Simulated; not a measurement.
# O4Pb2Hg4, LDA with spin-orbit coupling: a self-consistent calculation at fixed positions

Program: an electronic-structure code (development build), plane waves with its own PAW datasets. The cell is a known structure type with other elements put in, then strained and with its atoms displaced. It was generated, and needn't be a real material.

## Input

Lengths are in Å, energies in eV and positions fractional. Keys for the starting density, mixing and convergence are left out.

```yaml
crystal:
  lattice:
    - [2.802155, 4.514017, 3.39582]
    - [6.283617, -0.1052, -0.101955]
    - [-2.952819, 4.367794, -3.070562]
  atoms:
    - { symbol: O, position: [0.622012, 0.855805, 0.741402] }
    - { symbol: O, position: [0.237593, 0.650318, 0.12939] }
    - { symbol: O, position: [0.379609, 0.144722, 0.255938] }
    - { symbol: O, position: [0.746137, 0.368951, 0.879188] }
    - { symbol: Pb, position: [0.382178, 0.744747, 0.890062] }
    - { symbol: Pb, position: [0.621963, 0.250827, 0.118346] }
    - { symbol: Hg, position: [0.498974, 0.007987, 0.502909] }
    - { symbol: Hg, position: [0.997547, 0.499804, 0.001932] }
    - { symbol: Hg, position: [0.009509, 0.494875, 0.497022] }
    - { symbol: Hg, position: [0.001305, 0.005798, 0.502676] }
kpoints:
  mp_grid: { grid: [4, 4, 4], shift: [0.0, 0.5, 0.5] }
magnetization:
  noncollinear: true
  spin_orbit: true
scf:
  occupations: { method: cold, width: 0.0149 }
hamiltonian:
  pseudopotentials: { kind: paw_fr }
  xc: lda
basis:
  ecutwfc: 420
```

## Result

- Free energy: -79736.3990 eV per cell, -7973.6399 eV per atom (its zero depends on the PAW datasets)
- Energy extrapolated to zero smearing: -79736.3990 eV per cell
- Valence electrons: 132
- k-points at the start of the run: 32
- Spin: spinor wavefunctions, with every site's spin moment under 0.01 μB

Electrons near each atom are the smooth valence density's integral over a sphere (radii in Å: O 0.95, Pb 1.40, Hg 1.40). The spheres may overlap, only waves up to 11 Å⁻¹ are summed, and the values aren't ionic charges.

| Atom | Electrons |
|---|---|
| O 1 | 5.56 |
| O 2 | 5.63 |
| O 3 | 5.61 |
| O 4 | 5.61 |
| Pb 5 | 12.08 |
| Pb 6 | 12.06 |
| Hg 7 | 18.68 |
| Hg 8 | 18.72 |
| Hg 9 | 18.62 |
| Hg 10 | 18.68 |

Long-wave Fourier components of the smooth valence density, as its integral over the cell times exp(-iG·r), in electrons:

| h k l | d, Å | Re | Im |
|---|---|---|---|
| 1 0 0 | 5.459 | 10.1 | -0.73 |
| 0 1 -1 | 5.176 | -21.9 | 1.70 |
| 0 0 1 | 5.090 | -9.92 | -0.54 |
| 1 1 0 | 5.045 | -20.7 | 0.16 |
| 0 1 0 | 4.752 | -0.66 | -1.55 |
| 1 0 1 | 4.430 | -16.1 | 0.77 |
| 1 1 -1 | 4.322 | 0.78 | -1.07 |
| 1 -1 1 | 3.366 | -27.2 | 0.08 |
| 1 0 -1 | 3.273 | -3.00 | 1.84 |
| 2 1 0 | 3.140 | -2.15 | -0.10 |
| 1 1 1 | 3.128 | 26.3 | -0.90 |
| 1 2 -1 | 3.127 | 0.41 | 1.50 |
| 0 1 -2 | 3.049 | 2.01 | 0.68 |
| 1 -1 0 | 2.931 | -40.2 | 0.10 |

This state isn't known to be the ground state.
